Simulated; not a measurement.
# Er6Sb2, PBE: a self-consistent calculation at fixed positions

Program: an electronic-structure code (development build), plane waves with its own PAW datasets. The cell is a known structure type with other elements put in, at an estimated volume. It was generated, and needn't be a real material.

## Input

Lengths are in Å, energies in eV and positions fractional. Keys for the starting density, mixing and convergence are left out.

```yaml
crystal:
  lattice:
    - [4.77752959, 0.0, 0.0]
    - [0.0, 4.77752959, 0.0]
    - [0.0, 0.0, 9.55505918]
  atoms:
    - { symbol: Er, position: [0.0, 0.5, 0.25], spin: 3.0 }
    - { symbol: Er, position: [0.0, 0.5, 0.75], spin: 3.0 }
    - { symbol: Er, position: [0.5, 0.0, 0.25], spin: 3.0 }
    - { symbol: Er, position: [0.5, 0.0, 0.75], spin: 3.0 }
    - { symbol: Er, position: [0.5, 0.5, 0.0], spin: 3.0 }
    - { symbol: Er, position: [0.5, 0.5, 0.5], spin: 3.0 }
    - { symbol: Sb, position: [0.0, 0.0, 0.0] }
    - { symbol: Sb, position: [0.0, 0.0, 0.5] }
kpoints:
  mp_grid: { grid: [4, 4, 2], shift: [0.0, 0.0, 0.5] }
magnetization:
  spin_polarized: true
scf:
  occupations: { method: fermi_dirac, width: 0.0961 }
hamiltonian:
  pseudopotentials: { kind: paw }
  xc: pbe
basis:
  ecutwfc: 420
```

## Result

- Free energy: -85496.7797 eV per cell, -10687.0975 eV per atom (its zero depends on the PAW datasets)
- Energy extrapolated to zero smearing: -85496.3422 eV per cell
- Valence electrons: 162
- k-points at the start of the run: 16 (the crystal's symmetry wasn't imposed)
- Spin: collinear
- Total spin moment of the cell: about 14.2 μB

Electrons near each atom are the smooth valence density's integral over a sphere (radii in Å: Er 1.40, Sb 1.40). The spheres may overlap, only waves up to 11 Å⁻¹ are summed, and the values aren't ionic charges. The spin moments are the program's own, from other spheres that don't overlap.

| Atom | Electrons | Spin moment, μB |
|---|---|---|
| Er 1 | 20.02 | 2.40 |
| Er 2 | 20.02 | 2.40 |
| Er 3 | 20.02 | 2.40 |
| Er 4 | 20.02 | 2.40 |
| Er 5 | 20.02 | 2.41 |
| Er 6 | 20.02 | 2.41 |
| Sb 7 | 13.16 | -0.01 |
| Sb 8 | 13.16 | -0.01 |

Long-wave Fourier components of the smooth valence density, as its integral over the cell times exp(-iG·r), in electrons:

| h k l | d, Å | Re | Im |
|---|---|---|---|
| 0 0 2 | 4.777 | -12.6 | 0.00 |
| 0 1 0 | 4.777 | -12.6 | 0.00 |
| 1 0 0 | 4.777 | -12.6 | 0.00 |
| 0 1 2 | 3.378 | -11.4 | 0.00 |
| 0 1 -2 | 3.378 | -11.4 | 0.00 |
| 1 0 2 | 3.378 | -11.4 | 0.00 |
| 1 0 -2 | 3.378 | -11.4 | 0.00 |
| 1 1 0 | 3.378 | -11.4 | 0.00 |
| 1 -1 0 | 3.378 | -11.4 | 0.00 |
| 1 1 2 | 2.758 | 98.4 | 0.00 |
| 1 1 -2 | 2.758 | 98.4 | 0.00 |
| 1 -1 2 | 2.758 | 98.5 | 0.00 |
| 1 -1 -2 | 2.758 | 98.4 | 0.00 |
| 0 0 4 | 2.389 | 87.7 | 0.00 |

A later search on this cell and these settings reached a state 1.6 meV per atom lower, so the state above isn't the ground state. An open f shell has many self-consistent states, and a run often ends in a higher one.
